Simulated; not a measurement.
# Fe2O2Br2, r2SCAN50: a self-consistent calculation at fixed positions

Program: an electronic-structure code (development build), plane waves with its own PAW datasets. The cell is a known structure type with other elements put in, at an estimated volume. It was generated, and needn't be a real material.

## Input

Lengths are in Å, energies in eV and positions fractional. Keys for the starting density, mixing and convergence are left out.

```yaml
crystal:
  lattice:
    - [3.827753, 0.0, 0.0]
    - [0.0, 3.20251, 0.0]
    - [0.0, 0.0, 8.283721]
  atoms:
    - { symbol: Fe, position: [0.25, 0.25, 0.102], spin: 4.0 }
    - { symbol: Fe, position: [0.75, 0.75, 0.898], spin: 4.0 }
    - { symbol: O, position: [0.25, 0.75, 0.965] }
    - { symbol: O, position: [0.75, 0.25, 0.035] }
    - { symbol: Br, position: [0.25, 0.75, 0.32] }
    - { symbol: Br, position: [0.75, 0.25, 0.68] }
kpoints:
  mp_grid: { grid: [5, 6, 2], shift: [0, 0, 0] }
magnetization:
  spin_polarized: true
scf:
  occupations: { method: fermi_dirac }
hamiltonian:
  pseudopotentials: { kind: paw }
  xc: r2scan50
basis:
  ecutwfc: 500
```

## Result

- Free energy: -15688.2732 eV per cell, -2614.7122 eV per atom (its zero depends on the PAW datasets)
- Energy extrapolated to zero smearing: -15688.2732 eV per cell
- Valence electrons: 58
- k-points at the start of the run: 24
- Spin: collinear
- Total spin moment of the cell: about 10.0 μB

Electrons near each atom are the smooth valence density's integral over a sphere (radii in Å: Fe 1.40, O 0.95, Br 1.40). The spheres may overlap, only waves up to 11 Å⁻¹ are summed, and the values aren't ionic charges. The spin moments are the program's own, from other spheres that don't overlap.

| Atom | Electrons | Spin moment, μB |
|---|---|---|
| Fe 1 | 15.77 | 4.15 |
| Fe 2 | 15.77 | 4.15 |
| O 3 | 5.92 | 0.35 |
| O 4 | 5.92 | 0.35 |
| Br 5 | 6.26 | 0.16 |
| Br 6 | 6.26 | 0.16 |

Long-wave Fourier components of the smooth valence density, as its integral over the cell times exp(-iG·r), in electrons:

| h k l | d, Å | Re | Im |
|---|---|---|---|
| 0 0 1 | 8.284 | 30.0 | 0.00 |
| 0 0 2 | 4.142 | 11.0 | 0.00 |
| 1 0 1 | 3.475 | -18.7 | 0.00 |
| 1 0 -1 | 3.475 | 18.7 | 0.00 |
| 0 1 1 | 2.987 | -9.95 | 0.00 |
| 0 1 -1 | 2.987 | 9.95 | 0.00 |
| 1 0 2 | 2.811 | -13.0 | 0.00 |
| 1 0 -2 | 2.811 | 13.0 | 0.00 |
| 0 0 3 | 2.761 | 4.21 | 0.00 |
| 0 1 2 | 2.534 | -25.6 | 0.00 |
| 0 1 -2 | 2.534 | 25.6 | 0.00 |
| 1 1 0 | 2.456 | -8.15 | 0.00 |
| 1 -1 0 | 2.456 | 8.15 | 0.00 |
| 1 1 1 | 2.355 | -9.18 | 0.00 |

This state isn't known to be the ground state. A hybrid can settle in a wrong state on a partly filled d or f shell, so these values are doubtful.
